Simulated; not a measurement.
# Tl2ZnSnSe4, B3LYP: a self-consistent calculation at fixed positions

Program: an electronic-structure code (development build), plane waves with its own PAW datasets. The cell is a known structure type with other elements put in, at an estimated volume. It was generated, and needn't be a real material.

## Input

Lengths are in Å, energies in eV and positions fractional. Keys for the starting density, mixing and convergence are left out.

```yaml
crystal:
  lattice:
    - [-4.027501, 4.027501, 3.450074]
    - [4.027501, -4.027501, 3.450074]
    - [4.027501, 4.027501, -3.450074]
  atoms:
    - { symbol: Tl, position: [0.5, 0.0, 0.5] }
    - { symbol: Tl, position: [0.0, 0.5, 0.5] }
    - { symbol: Zn, position: [0.5, 0.5, 0.0] }
    - { symbol: Sn, position: [0.0, 0.0, 0.0] }
    - { symbol: Se, position: [0.42166, 0.42166, 0.36418] }
    - { symbol: Se, position: [0.57834, 0.94252, 0.0] }
    - { symbol: Se, position: [0.05748, 0.05748, 0.63582] }
    - { symbol: Se, position: [0.94252, 0.57834, 0.0] }
kpoints:
  mp_grid: { grid: [2, 2, 2], shift: [0, 0, 0] }
magnetization:
  spin_polarized: false
scf:
  occupations: { method: fermi_dirac }
hamiltonian:
  pseudopotentials: { kind: paw }
  xc: b3lyp
basis:
  ecutwfc: 420
```

## Result

The hybrid ran on the mesh above. Its free energy and density were then corrected to a 4×4×3 mesh, by adding the change that a BLYP run showed between the two meshes.

- Free energy: -54204.7613 eV per cell, -6775.5952 eV per atom (its zero depends on the PAW datasets)
- Valence electrons: 116
- k-points at the start of the run: 4
- Spin: not polarised

Electrons near each atom are the smooth valence density's integral over a sphere (radii in Å: Tl 1.40, Zn 1.40, Sn 1.40, Se 1.40). The spheres may overlap, only waves up to 11 Å⁻¹ are summed, and the values aren't ionic charges.

| Atom | Electrons |
|---|---|
| Tl 1 | 11.15 |
| Tl 2 | 11.15 |
| Zn 3 | 10.83 |
| Sn 4 | 12.12 |
| Se 5 | 14.93 |
| Se 6 | 14.93 |
| Se 7 | 14.93 |
| Se 8 | 14.93 |

Long-wave Fourier components of the smooth valence density, as its integral over the cell times exp(-iG·r), in electrons:

| h k l | d, Å | Re | Im |
|---|---|---|---|
| 0 0 1 | 5.696 | 10.7 | 0.00 |
| 1 -1 0 | 5.696 | 10.7 | 0.00 |
| 0 1 0 | 5.240 | 2.33 | 0.00 |
| 0 1 -1 | 5.240 | 2.33 | 0.00 |
| 1 0 0 | 5.240 | 2.33 | 0.00 |
| 1 0 -1 | 5.240 | 2.33 | 0.00 |
| 1 -1 1 | 4.027 | 3.77 | 0.00 |
| 1 -1 -1 | 4.027 | 3.77 | 0.00 |
| 1 1 -1 | 3.450 | -13.4 | 0.00 |
| 0 1 1 | 3.193 | -0.97 | 31.2 |
| 0 1 -2 | 3.193 | -0.97 | 31.2 |
| 1 0 1 | 3.193 | -0.97 | 31.2 |
| 1 0 -2 | 3.193 | -0.97 | 31.2 |
| 1 -2 0 | 3.193 | -0.97 | 31.2 |

This state isn't known to be the ground state.
